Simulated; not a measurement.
# NC2H6F, a composed functional: a self-consistent calculation at fixed positions

Program: an electronic-structure code (development build), plane waves with its own PAW datasets. The system is an isolated atom, molecule or cluster in a periodic box.

## Input

Lengths are in Å, energies in eV and positions fractional. Keys for the starting density, mixing and convergence are left out.

```yaml
crystal:
  lattice:
    - [12.065216, 0.0, 0.0]
    - [0.0, 13.101366, 0.0]
    - [0.0, 0.0, 12.869569]
  atoms:
    - { symbol: "N", position: [0.462804567, 0.532157026, 0.46070453], spin: 0.25 }
    - { symbol: C, position: [0.528984813, 0.433207945, 0.460839352], spin: 0.25 }
    - { symbol: C, position: [0.454485453, 0.557993832, 0.566221553], spin: 0.25 }
    - { symbol: H, position: [0.507296027, 0.588364803, 0.423130481] }
    - { symbol: H, position: [0.610690031, 0.446765318, 0.487254933] }
    - { symbol: H, position: [0.536735294, 0.406035758, 0.378480389] }
    - { symbol: H, position: [0.48817662, 0.372139924, 0.494568412] }
    - { symbol: F, position: [0.389309969, 0.488752625, 0.621519611], spin: 0.25 }
    - { symbol: H, position: [0.417772231, 0.627860076, 0.566422166] }
    - { symbol: H, position: [0.537270252, 0.55955689, 0.609284713] }
kpoints:
  mp_grid: { grid: [1, 1, 1], shift: [0, 0, 0] }
magnetization:
  spin_polarized: true
scf:
  occupations: { method: fermi_dirac }
hamiltonian:
  pseudopotentials: { kind: paw }
  xc:
    exchange: pbe
    correlation: pbe
    exx: { coeff: 0.279, omega: 0.117 }
basis:
  ecutwfc: 420
total_charge: -1
```

## Result

- Free energy: -1790.7818 eV per cell, -179.0782 eV per atom (its zero depends on the PAW datasets)
- Valence electrons: 27
- k-points at the start of the run: 1
- Spin: collinear, with every site's spin moment under 0.01 μB

Electrons near each atom are the smooth valence density's integral over a sphere (radii in Å: N 1.02, C 1.06, H 0.66, F 0.96). The spheres may overlap, only waves up to 11 Å⁻¹ are summed, and the values aren't ionic charges.

| Atom | Electrons |
|---|---|
| N 1 | 5.51 |
| C 2 | 4.69 |
| C 3 | 5.06 |
| H 4 | 0.94 |
| H 5 | 0.93 |
| H 6 | 0.85 |
| H 7 | 0.95 |
| F 8 | 6.84 |
| H 9 | 1.00 |
| H 10 | 0.84 |

Long-wave Fourier components of the smooth valence density, as its integral over the cell times exp(-iG·r), in electrons:

| h k l | d, Å | Re | Im |
|---|---|---|---|
| 0 1 0 | 13.101 | -23.7 | 0.31 |
| 0 0 1 | 12.870 | -22.2 | 3.97 |
| 1 0 0 | 12.065 | -22.9 | -5.43 |
| 0 1 1 | 9.181 | 19.1 | -4.21 |
| 0 1 -1 | 9.181 | 21.1 | 3.76 |
| 1 1 0 | 8.875 | 21.8 | 5.07 |
| 1 -1 0 | 8.875 | 19.8 | 5.60 |
| 1 0 1 | 8.802 | 23.3 | 1.35 |
| 1 0 -1 | 8.802 | 16.1 | 6.96 |
| 1 1 1 | 7.306 | -21.3 | -1.18 |
| 1 1 -1 | 7.306 | -16.4 | -6.37 |
| 1 -1 1 | 7.306 | -21.2 | -1.22 |
| 1 -1 -1 | 7.306 | -12.4 | -7.25 |
| 0 2 0 | 6.551 | 18.0 | -0.45 |

This state isn't known to be the ground state.
